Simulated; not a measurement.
# Ge2Ag2La2, PBE: a self-consistent calculation at fixed positions

Program: an electronic-structure code (development build), plane waves with its own PAW datasets. The cell is strained, with displaced atoms. It was generated, and needn't be a real material.

## Input

Lengths are in Å, energies in eV and positions fractional. Keys for the starting density, mixing and convergence are left out.

```yaml
crystal:
  lattice:
    - [2.305801, 3.995121, -0.020402]
    - [-2.304876, 3.994587, -0.036815]
    - [0.028431, -0.057224, 7.988836]
  atoms:
    - { symbol: Ge, position: [0.343717, 0.316482, 0.463502] }
    - { symbol: Ge, position: [0.664386, 0.669713, 0.948767] }
    - { symbol: Ag, position: [0.326861, 0.33006, 0.994168] }
    - { symbol: Ag, position: [0.674488, 0.641318, 0.509052] }
    - { symbol: La, position: [0.00297, 0.00044, 0.251124] }
    - { symbol: La, position: [0.987261, 0.020418, 0.747279] }
kpoints:
  mp_grid: { grid: [5, 5, 3], shift: [0.5, 0.0, 0.0] }
magnetization:
  spin_polarized: false
scf:
  occupations: { method: fermi_dirac }
  lower_state_search: "off"
hamiltonian:
  pseudopotentials: { kind: paw }
  xc: pbe
basis:
  ecutwfc: 420
```

## Result

- Free energy: -36275.0774 eV per cell, -6045.8462 eV per atom (its zero depends on the PAW datasets)
- Energy extrapolated to zero smearing: -36275.0649 eV per cell
- Valence electrons: 88
- k-points at the start of the run: 38
- Spin: not polarised

Electrons near each atom are the smooth valence density's integral over a sphere (radii in Å: Ge 1.40, Ag 1.40, La 1.40). The spheres may overlap, only waves up to 11 Å⁻¹ are summed, and the values aren't ionic charges.

| Atom | Electrons |
|---|---|
| Ge 1 | 12.94 |
| Ge 2 | 12.94 |
| Ag 3 | 18.17 |
| Ag 4 | 18.17 |
| La 5 | 8.17 |
| La 6 | 8.20 |

Long-wave Fourier components of the smooth valence density, as the integral over the cell of the density times exp(-iG·r), in electrons:

| h k l | d, Å | Re | Im |
|---|---|---|---|
| 0 0 1 | 7.988 | -0.54 | 2.85 |
| 1 1 0 | 3.994 | -14.1 | -1.85 |
| 0 0 2 | 3.994 | 36.8 | 11.0 |
| 1 0 0 | 3.994 | -13.9 | 0.72 |
| 0 1 0 | 3.993 | -14.8 | -2.74 |
| 1 1 -1 | 3.593 | -7.28 | 8.18 |
| 0 1 -1 | 3.591 | 6.05 | -3.50 |
| 1 0 -1 | 3.574 | 6.08 | -6.74 |
| 1 0 1 | 3.571 | -5.39 | -8.70 |
| 0 1 1 | 3.553 | -3.44 | -6.35 |
| 1 1 1 | 3.552 | 3.66 | 6.16 |
| 1 1 -2 | 2.845 | -26.3 | 5.00 |
| 0 1 -2 | 2.843 | -28.3 | 2.15 |
| 1 0 -2 | 2.825 | -27.2 | 4.28 |

This state isn't known to be the ground state.
